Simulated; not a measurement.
# Sm2Sb2, PBE: a self-consistent calculation at fixed positions

Program: an electronic-structure code (development build), plane waves with its own PAW datasets. The cell matches entry 1539419 of the Crystallography Open Database, at 1.027 times its volume per atom.

## Input

Lengths are in Å, energies in eV and positions fractional. Keys for the starting density, mixing and convergence are left out.

```yaml
crystal:
  lattice:
    - [3.16212319, 3.16212319, 6.32424637]
    - [-3.16212319, 3.16212319, 0.0]
    - [3.16212319, 3.16212319, 0.0]
  atoms:
    - { symbol: Sm, position: [0.0, 0.5, 0.5], spin: 5.0 }
    - { symbol: Sm, position: [0.5, 0.0, 0.5], spin: -5.0 }
    - { symbol: Sb, position: [0.0, 0.0, 0.0] }
    - { symbol: Sb, position: [0.5, 0.5, 0.0] }
kpoints:
  mp_grid: { grid: [3, 4, 5], shift: [0.0, 0.5, 0.5] }
magnetization:
  spin_polarized: true
scf:
  occupations: { method: fermi_dirac }
hamiltonian:
  pseudopotentials: { kind: paw }
  xc: pbe
basis:
  ecutwfc: 420
```

## Result

- Free energy: -29462.0425 eV per cell, -7365.5106 eV per atom (its zero depends on the PAW datasets)
- Energy extrapolated to zero smearing: -29461.7990 eV per cell
- Valence electrons: 62
- k-points at the start of the run: 16
- Spin: collinear
- Total spin moment of the cell: about 0.0 μB

Electrons near each atom are the smooth valence density's integral over a sphere (radii in Å: Sm 1.40, Sb 1.40). The spheres may overlap, only waves up to 11 Å⁻¹ are summed, and the values aren't ionic charges. The spin moments are the program's own, from other spheres that don't overlap.

| Atom | Electrons | Spin moment, μB |
|---|---|---|
| Sm 1 | 13.71 | 5.47 |
| Sm 2 | 13.71 | -5.47 |
| Sb 3 | 13.25 | -0.05 |
| Sb 4 | 13.25 | 0.05 |

Long-wave Fourier components of the smooth valence density, as its integral over the cell times exp(-iG·r), in electrons:

| h k l | d, Å | Re | Im |
|---|---|---|---|
| 0 0 1 | 3.651 | 0.20 | 0.00 |
| 2 0 1 | 3.651 | 0.21 | 0.00 |
| 1 1 0 | 3.651 | 0.20 | 0.00 |
| 1 -1 0 | 3.651 | 0.20 | 0.00 |
| 1 -1 1 | 3.162 | 36.8 | 0.00 |
| 1 1 1 | 3.162 | 36.8 | 0.00 |
| 2 0 0 | 3.162 | 36.8 | 0.00 |
| 2 0 2 | 2.236 | 25.6 | 0.00 |
| 0 2 0 | 2.236 | 25.6 | 0.00 |
| 1 1 -1 | 2.236 | 25.6 | 0.00 |
| 1 -1 -1 | 2.236 | 25.6 | 0.00 |
| 3 1 1 | 2.236 | 25.6 | 0.00 |
| 3 -1 1 | 2.236 | 25.6 | 0.00 |
| 0 2 -1 | 1.907 | 1.40 | 0.00 |

This state isn't known to be the ground state. An open f shell has many self-consistent states, and a run often ends in a higher one.
